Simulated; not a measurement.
# Mn4O8H4, PBE: a self-consistent calculation at fixed positions

Program: an electronic-structure code (development build), plane waves with its own PAW datasets. The cell is strained, with displaced atoms. It was generated, and needn't be a real material.

## Input

Lengths are in Å, energies in eV and positions fractional. Keys for the starting density, mixing and convergence are left out.

```yaml
crystal:
  lattice:
    - [5.48322, -0.042009, -0.037572]
    - [-0.041796, 5.438615, -0.023409]
    - [-2.297622, -0.00409, 5.060207]
  atoms:
    - { symbol: Mn, position: [0.769834, 0.014047, 0.749886] }
    - { symbol: Mn, position: [0.236013, 0.50682, 0.740425] }
    - { symbol: Mn, position: [0.235953, 0.995112, 0.24142] }
    - { symbol: Mn, position: [0.75786, 0.489355, 0.25119] }
    - { symbol: O, position: [0.869855, 0.124807, 0.118375] }
    - { symbol: O, position: [0.122748, 0.624509, 0.380139] }
    - { symbol: O, position: [0.124555, 0.871529, 0.884112] }
    - { symbol: O, position: [0.876998, 0.371491, 0.619145] }
    - { symbol: O, position: [0.376994, 0.122117, 0.627458] }
    - { symbol: O, position: [0.626825, 0.621391, 0.875463] }
    - { symbol: O, position: [0.625372, 0.880746, 0.376713] }
    - { symbol: O, position: [0.376093, 0.373167, 0.126666] }
    - { symbol: H, position: [0.273599, 0.024958, 0.722638] }
    - { symbol: H, position: [0.705609, 0.521187, 0.781315] }
    - { symbol: H, position: [0.717342, 0.97029, 0.278026] }
    - { symbol: H, position: [0.289501, 0.474592, 0.227133] }
kpoints:
  mp_grid: { grid: [4, 4, 4], shift: [0.5, 0.0, 0.0] }
magnetization:
  spin_polarized: false
scf:
  occupations: { method: fermi_dirac }
  lower_state_search: "off"
hamiltonian:
  pseudopotentials: { kind: paw }
  xc: pbe
basis:
  ecutwfc: 420
```

## Result

- Free energy: -20193.9449 eV per cell, -1262.1216 eV per atom (its zero depends on the PAW datasets)
- Energy extrapolated to zero smearing: -20193.5663 eV per cell
- Valence electrons: 112
- k-points at the start of the run: 32
- Spin: not polarised

Electrons near each atom are the smooth valence density's integral over a sphere (radii in Å: Mn 1.40, O 0.95, H 0.66). The spheres may overlap, only waves up to 11 Å⁻¹ are summed, and the values aren't ionic charges.

| Atom | Electrons |
|---|---|
| Mn 1 | 14.70 |
| Mn 2 | 14.70 |
| Mn 3 | 14.66 |
| Mn 4 | 14.70 |
| O 5 | 5.58 |
| O 6 | 5.58 |
| O 7 | 5.60 |
| O 8 | 5.59 |
| O 9 | 5.74 |
| O 10 | 5.82 |
| O 11 | 5.79 |
| O 12 | 5.77 |
| H 13 | 0.86 |
| H 14 | 1.04 |
| H 15 | 0.96 |
| H 16 | 0.90 |

Long-wave Fourier components of the smooth valence density, as its integral over the cell times exp(-iG·r), in electrons:

| h k l | d, Å | Re | Im |
|---|---|---|---|
| 0 1 0 | 5.438 | 0.14 | -1.28 |
| 0 0 1 | 5.044 | -0.09 | -0.05 |
| 1 0 0 | 4.976 | 3.82 | 0.25 |
| 1 0 -1 | 4.650 | -0.18 | -0.91 |
| 0 1 -1 | 3.714 | 1.05 | 0.17 |
| 1 -1 0 | 3.704 | -1.83 | -0.14 |
| 0 1 1 | 3.682 | 1.22 | 0.01 |
| 1 1 0 | 3.640 | 3.14 | 0.23 |
| 1 -1 -1 | 3.549 | 43.3 | -1.29 |
| 1 1 -1 | 3.520 | 42.7 | -1.58 |
| 1 0 1 | 2.973 | 0.04 | 0.80 |
| 1 0 -2 | 2.766 | 1.20 | 0.13 |
| 2 0 -1 | 2.732 | 1.13 | -0.46 |
| 0 2 0 | 2.719 | 40.4 | -0.62 |

This state isn't known to be the ground state.
